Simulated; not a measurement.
# Sm2Zn4, r2SCAN: a self-consistent calculation at fixed positions

Program: an electronic-structure code (development build), plane waves with its own PAW datasets. The cell is disordered. It was generated, and needn't be a real material.

## Input

Lengths are in Å, energies in eV and positions fractional. Keys for the starting density, mixing and convergence are left out.

```yaml
crystal:
  lattice:
    - [4.672083, 0.067868, 0.183597]
    - [0.288266, 5.503219, 0.695503]
    - [-0.043496, 0.491351, 5.256513]
  atoms:
    - { symbol: Sm, position: [0.918665, 0.516557, 0.30024] }
    - { symbol: Sm, position: [0.867795, 0.899709, 0.712625] }
    - { symbol: Zn, position: [0.392094, 0.727745, 0.48613] }
    - { symbol: Zn, position: [0.608446, 0.06186, 0.166929] }
    - { symbol: Zn, position: [0.879779, 0.361161, 0.841964] }
    - { symbol: Zn, position: [0.371223, 0.453522, 0.922988] }
kpoints:
  mp_grid: { grid: [4, 4, 4], shift: [0.5, 0.5, 0.5] }
magnetization:
  spin_polarized: false
scf:
  occupations: { method: fermi_dirac, width: 0.0396 }
  lower_state_search: standard
hamiltonian:
  pseudopotentials: { kind: paw }
  xc: r2scan
basis:
  ecutwfc: 500
```

## Result

- Free energy: -29807.9805 eV per cell, -4967.9967 eV per atom (its zero depends on the PAW datasets)
- Energy extrapolated to zero smearing: -29807.9597 eV per cell
- Valence electrons: 80
- k-points at the start of the run: 32
- Spin: not polarised

Electrons near each atom are the smooth valence density's integral over a sphere (radii in Å: Sm 1.40, Zn 1.40). The spheres may overlap, only waves up to 11 Å⁻¹ are summed, and the values aren't ionic charges.

| Atom | Electrons |
|---|---|
| Sm 1 | 13.81 |
| Sm 2 | 13.79 |
| Zn 3 | 11.43 |
| Zn 4 | 11.37 |
| Zn 5 | 11.64 |
| Zn 6 | 11.43 |

Long-wave Fourier components of the smooth valence density, as its integral over the cell times exp(-iG·r), in electrons:

| h k l | d, Å | Re | Im |
|---|---|---|---|
| 0 1 0 | 5.411 | -11.1 | 4.19 |
| 0 0 1 | 5.154 | 3.01 | 3.93 |
| 1 0 0 | 4.664 | 2.98 | 14.3 |
| 0 1 1 | 4.211 | -4.60 | -18.2 |
| 1 1 0 | 3.654 | -1.25 | 6.94 |
| 1 0 1 | 3.488 | -2.79 | 10.7 |
| 1 0 -1 | 3.429 | -2.36 | -4.77 |
| 1 -1 0 | 3.423 | -12.8 | 12.2 |
| 0 1 -1 | 3.386 | -4.50 | -19.0 |
| 1 1 1 | 3.232 | -4.81 | 25.3 |
| 1 -1 -1 | 3.029 | 8.93 | -19.3 |
| 1 1 -1 | 2.780 | -0.44 | -2.74 |
| 0 2 0 | 2.705 | 13.3 | 10.2 |
| 1 -1 1 | 2.702 | -3.50 | 16.4 |

This state isn't known to be the ground state.
